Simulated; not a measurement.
# Au2Ag2Te4, r2SCAN: a self-consistent calculation at fixed positions

Program: an electronic-structure code (development build), plane waves with its own PAW datasets. The cell is strained, with displaced atoms. It was generated, and needn't be a real material.

## Input

Lengths are in Å, energies in eV and positions fractional. Keys for the starting density, mixing and convergence are left out.

```yaml
crystal:
  lattice:
    - [4.972529, -0.007435, 0.159111]
    - [-0.006412, 4.094054, 0.0449]
    - [0.235971, 0.075557, 7.294418]
  atoms:
    - { symbol: Au, position: [0.005357, 0.994619, 0.977122] }
    - { symbol: Au, position: [0.003449, 0.998271, 0.502319] }
    - { symbol: Ag, position: [0.511207, 0.489419, 0.01683] }
    - { symbol: Ag, position: [0.486738, 0.500702, 0.49946] }
    - { symbol: Te, position: [0.665052, 0.998812, 0.25317] }
    - { symbol: Te, position: [0.373597, 0.985684, 0.742476] }
    - { symbol: Te, position: [0.102654, 0.504468, 0.256327] }
    - { symbol: Te, position: [0.896368, 0.527265, 0.738021] }
kpoints:
  mp_grid: { grid: [4, 5, 3], shift: [0.0, 0.5, 0.5] }
magnetization:
  spin_polarized: false
scf:
  occupations: { method: fermi_dirac, width: 0.0205 }
  lower_state_search: "off"
hamiltonian:
  pseudopotentials: { kind: paw }
  xc: r2scan
basis:
  ecutwfc: 500
```

## Result

- Free energy: -69507.3088 eV per cell, -8688.4136 eV per atom (its zero depends on the PAW datasets)
- Energy extrapolated to zero smearing: -69507.3074 eV per cell
- Valence electrons: 140
- k-points at the start of the run: 31
- Spin: not polarised

Electrons near each atom are the smooth valence density's integral over a sphere (radii in Å: Au 1.40, Ag 1.40, Te 1.40). The spheres may overlap, only waves up to 11 Å⁻¹ are summed, and the values aren't ionic charges.

| Atom | Electrons |
|---|---|
| Au 1 | 18.27 |
| Au 2 | 18.27 |
| Ag 3 | 18.29 |
| Ag 4 | 18.34 |
| Te 5 | 14.43 |
| Te 6 | 14.45 |
| Te 7 | 14.37 |
| Te 8 | 14.39 |

Long-wave Fourier components of the smooth valence density, as the integral over the cell of the density times exp(-iG·r), in electrons:

| h k l | d, Å | Re | Im |
|---|---|---|---|
| 0 0 1 | 7.282 | -2.88 | 0.78 |
| 1 0 0 | 4.965 | 4.13 | 0.85 |
| 1 0 1 | 4.231 | 3.89 | 3.74 |
| 0 1 0 | 4.093 | -1.10 | 3.16 |
| 1 0 -1 | 3.985 | -4.99 | 0.44 |
| 0 0 2 | 3.641 | 11.4 | -0.81 |
| 0 1 1 | 3.601 | -2.10 | 2.89 |
| 0 1 -1 | 3.536 | 3.01 | -4.64 |
| 1 -1 0 | 3.165 | 23.5 | -1.24 |
| 1 1 0 | 3.152 | 23.0 | 3.25 |
| 1 0 2 | 3.030 | -4.78 | 3.24 |
| 1 1 1 | 2.955 | 26.2 | -2.22 |
| 1 -1 1 | 2.929 | 26.7 | -3.41 |
| 1 -1 -1 | 2.877 | -24.5 | -2.07 |

This state isn't known to be the ground state.
